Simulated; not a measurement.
# SnCoS4Cr2, PBEsol: a self-consistent calculation at fixed positions

Program: an electronic-structure code (development build), plane waves with its own PAW datasets. The cell is a known structure type with other elements put in, at an estimated volume. It was generated, and needn't be a real material.

## Input

Lengths are in Å, energies in eV and positions fractional. Keys for the starting density, mixing and convergence are left out.

```yaml
crystal:
  lattice:
    - [0.0, 5.40369358, 0.0]
    - [5.40369358, 0.0, 0.0]
    - [2.70184679, 2.70184679, -5.40259133]
  atoms:
    - { symbol: Sn, position: [0.5, 0.5, 0.0] }
    - { symbol: Co, position: [0.0, 0.0, 0.0] }
    - { symbol: S, position: [0.3753, 0.3753, 0.7336] }
    - { symbol: S, position: [0.6247, 0.1089, 0.2664] }
    - { symbol: S, position: [0.8911, 0.8911, 0.7336] }
    - { symbol: S, position: [0.1089, 0.6247, 0.2664] }
    - { symbol: Cr, position: [0.75, 0.25, 0.5] }
    - { symbol: Cr, position: [0.25, 0.75, 0.5] }
kpoints:
  mp_grid: { grid: [4, 4, 4], shift: [0.0, 0.0, 0.5] }
magnetization:
  spin_polarized: false
scf:
  occupations: { method: gaussian, width: 0.0835 }
  lower_state_search: "off"
hamiltonian:
  pseudopotentials: { kind: paw }
  xc: pbesol
basis:
  ecutwfc: 420
```

## Result

- Free energy: -21280.6713 eV per cell, -2660.0839 eV per atom (its zero depends on the PAW datasets)
- Energy extrapolated to zero smearing: -21280.6479 eV per cell
- Valence electrons: 83
- k-points at the start of the run: 11
- Spin: not polarised

Electrons near each atom are the smooth valence density's integral over a sphere (radii in Å: Sn 1.40, Co 1.39, S 1.32, Cr 1.40). The spheres may overlap, only waves up to 11 Å⁻¹ are summed, and the values aren't ionic charges.

| Atom | Electrons |
|---|---|
| Sn 1 | 12.41 |
| Co 2 | 16.58 |
| S 3 | 5.51 |
| S 4 | 5.51 |
| S 5 | 5.51 |
| S 6 | 5.51 |
| Cr 7 | 13.55 |
| Cr 8 | 13.55 |

Long-wave Fourier components of the smooth valence density, as its integral over the cell times exp(-iG·r), in electrons:

| h k l | d, Å | Re | Im |
|---|---|---|---|
| 0 0 1 | 5.403 | 0.52 | 0.00 |
| 0 1 0 | 4.833 | 4.65 | 0.00 |
| 0 1 1 | 4.833 | 4.65 | 0.00 |
| 1 0 0 | 4.833 | 4.65 | 0.00 |
| 1 0 1 | 4.833 | 4.65 | 0.00 |
| 1 1 1 | 3.821 | 2.19 | 0.00 |
| 1 -1 0 | 3.821 | 2.19 | 0.00 |
| 1 1 0 | 3.120 | 40.4 | 11.0 |
| 1 1 2 | 3.120 | 40.4 | -11.0 |
| 1 -1 1 | 3.120 | 40.4 | 11.0 |
| 1 -1 -1 | 3.120 | 40.4 | -11.0 |
| 0 1 2 | 2.997 | 4.10 | 0.00 |
| 0 1 -1 | 2.997 | 4.10 | 0.00 |
| 1 0 2 | 2.997 | 4.10 | 0.00 |

This state isn't known to be the ground state.
